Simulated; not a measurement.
# Ni4In2, r2SCAN: a self-consistent calculation at fixed positions

Program: an electronic-structure code (development build), plane waves with its own PAW datasets. The cell matches entry 1538592 of the Crystallography Open Database, at 1.030 times its volume per atom.

## Input

Lengths are in Å, energies in eV and positions fractional. Keys for the starting density, mixing and convergence are left out.

```yaml
crystal:
  lattice:
    - [2.110245, 3.655052, 0.0]
    - [-2.110245, 3.655052, 0.0]
    - [0.0, 0.0, 5.181943]
  atoms:
    - { symbol: Ni, position: [0.0, 0.0, 0.0] }
    - { symbol: Ni, position: [0.0, 0.0, 0.5] }
    - { symbol: In, position: [0.3333, 0.3334, 0.25] }
    - { symbol: In, position: [0.6666, 0.6667, 0.75] }
    - { symbol: Ni, position: [0.3333, 0.3334, 0.75] }
    - { symbol: Ni, position: [0.6666, 0.6667, 0.25] }
kpoints:
  mp_grid: { grid: [5, 5, 4], shift: [0.0, 0.0, 0.5] }
magnetization:
  spin_polarized: false
scf:
  occupations: { method: fermi_dirac }
  lower_state_search: "off"
hamiltonian:
  pseudopotentials: { kind: paw }
  xc: r2scan
basis:
  ecutwfc: 500
```

## Result

- Free energy: -34604.9065 eV per cell, -5767.4844 eV per atom (its zero depends on the PAW datasets)
- Energy extrapolated to zero smearing: -34604.8441 eV per cell
- Valence electrons: 98
- k-points at the start of the run: 18
- Spin: not polarised

Electrons near each atom are the smooth valence density's integral over a sphere (radii in Å: Ni 1.38, In 1.40). The spheres may overlap, only waves up to 11 Å⁻¹ are summed, and the values aren't ionic charges.

| Atom | Electrons |
|---|---|
| Ni 1 | 17.68 |
| Ni 2 | 17.68 |
| In 3 | 11.89 |
| In 4 | 11.89 |
| Ni 5 | 17.92 |
| Ni 6 | 17.92 |

Long-wave Fourier components of the smooth valence density, as its integral over the cell times exp(-iG·r), in electrons:

| h k l | d, Å | Re | Im |
|---|---|---|---|
| 1 1 0 | 3.655 | 6.02 | 0.00 |
| 0 1 0 | 3.655 | 6.01 | 0.01 |
| 1 0 0 | 3.655 | 6.01 | -0.01 |
| 1 1 1 | 2.987 | -10.6 | 0.00 |
| 1 1 -1 | 2.987 | 10.6 | 0.00 |
| 0 1 1 | 2.987 | 10.6 | 0.00 |
| 0 1 -1 | 2.987 | -10.6 | 0.00 |
| 1 0 1 | 2.987 | 10.6 | 0.00 |
| 1 0 -1 | 2.987 | -10.6 | 0.00 |
| 0 0 2 | 2.591 | -13.2 | 0.00 |
| 1 1 2 | 2.114 | 38.0 | 0.00 |
| 1 1 -2 | 2.114 | 38.0 | 0.00 |
| 0 1 2 | 2.114 | 38.0 | -0.01 |
| 0 1 -2 | 2.114 | 38.0 | -0.01 |

This state isn't known to be the ground state.
